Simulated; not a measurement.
# Pb2Tl4Hf2S8, PBE: a self-consistent calculation at fixed positions

Program: an electronic-structure code (development build), plane waves with its own PAW datasets. The cell is a known structure type with other elements put in, then strained and with its atoms displaced. It was generated, and needn't be a real material.

## Input

Lengths are in Å, energies in eV and positions fractional. Keys for the starting density, mixing and convergence are left out.

```yaml
crystal:
  lattice:
    - [-0.058556, 8.271247, 0.120927]
    - [7.473225, -4.190737, -0.1483]
    - [2.204939, -0.109831, -6.404096]
  atoms:
    - { symbol: Pb, position: [0.645615, 0.021807, 0.76538] }
    - { symbol: Pb, position: [0.358249, 0.008604, 0.221873] }
    - { symbol: Tl, position: [0.638808, 0.50739, 0.770779] }
    - { symbol: Tl, position: [0.112062, 0.509197, 0.695318] }
    - { symbol: Tl, position: [0.380862, 0.4653, 0.206135] }
    - { symbol: Tl, position: [0.832039, 0.463651, 0.328576] }
    - { symbol: Hf, position: [0.123807, 0.993412, 0.73462] }
    - { symbol: Hf, position: [0.863299, 0.011143, 0.1861] }
    - { symbol: S, position: [0.21493, 0.205794, 0.017909] }
    - { symbol: S, position: [0.976581, 0.792754, 0.487262] }
    - { symbol: S, position: [0.780171, 0.754717, 0.997911] }
    - { symbol: S, position: [0.993986, 0.231191, 0.470537] }
    - { symbol: S, position: [0.455598, 0.169781, 0.590837] }
    - { symbol: S, position: [0.23937, 0.768185, 0.006201] }
    - { symbol: S, position: [0.506371, 0.755402, 0.450821] }
    - { symbol: S, position: [0.757953, 0.217033, 0.013538] }
kpoints:
  mp_grid: { grid: [3, 3, 3], shift: [0.0, 0.0, 0.0] }
magnetization:
  spin_polarized: false
scf:
  occupations: { method: methfessel_paxton, width: 0.082 }
  lower_state_search: "off"
hamiltonian:
  pseudopotentials: { kind: paw }
  xc: pbe
basis:
  ecutwfc: 420
```

## Result

- Free energy: -108258.7390 eV per cell, -6766.1712 eV per atom (its zero depends on the PAW datasets)
- Energy extrapolated to zero smearing: -108258.7390 eV per cell
- Valence electrons: 180
- k-points at the start of the run: 14
- Spin: not polarised

Electrons near each atom are the smooth valence density's integral over a sphere (radii in Å: Pb 1.40, Tl 1.40, Hf 1.40, S 1.32). The spheres may overlap, only waves up to 11 Å⁻¹ are summed, and the values aren't ionic charges.

| Atom | Electrons |
|---|---|
| Pb 1 | 12.03 |
| Pb 2 | 11.97 |
| Tl 3 | 11.24 |
| Tl 4 | 11.20 |
| Tl 5 | 11.23 |
| Tl 6 | 11.23 |
| Hf 7 | 23.73 |
| Hf 8 | 23.84 |
| S 9 | 5.42 |
| S 10 | 5.34 |
| S 11 | 5.33 |
| S 12 | 5.27 |
| S 13 | 5.44 |
| S 14 | 5.25 |
| S 15 | 5.18 |
| S 16 | 5.49 |

Long-wave Fourier components of the smooth valence density, as its integral over the cell times exp(-iG·r), in electrons:

| h k l | d, Å | Re | Im |
|---|---|---|---|
| 1 -1 0 | 7.134 | 16.9 | -3.84 |
| 1 0 0 | 7.109 | 18.7 | 4.71 |
| 0 1 0 | 7.010 | 34.7 | -5.87 |
| 0 0 1 | 6.376 | 6.55 | 1.56 |
| 0 1 1 | 5.784 | 8.69 | -0.16 |
| 1 -1 -1 | 5.299 | -10.6 | 10.5 |
| 1 0 1 | 5.133 | 9.91 | 8.30 |
| 1 0 -1 | 4.436 | -17.3 | 0.91 |
| 1 -1 1 | 4.349 | 28.7 | 5.33 |
| 2 -1 0 | 4.134 | -7.74 | 0.33 |
| 0 1 -1 | 4.082 | 15.3 | -2.08 |
| 1 -2 0 | 4.075 | 9.14 | -1.09 |
| 1 1 0 | 4.061 | 18.2 | -1.91 |
| 1 -2 -1 | 4.045 | -28.5 | 6.21 |

This state isn't known to be the ground state.
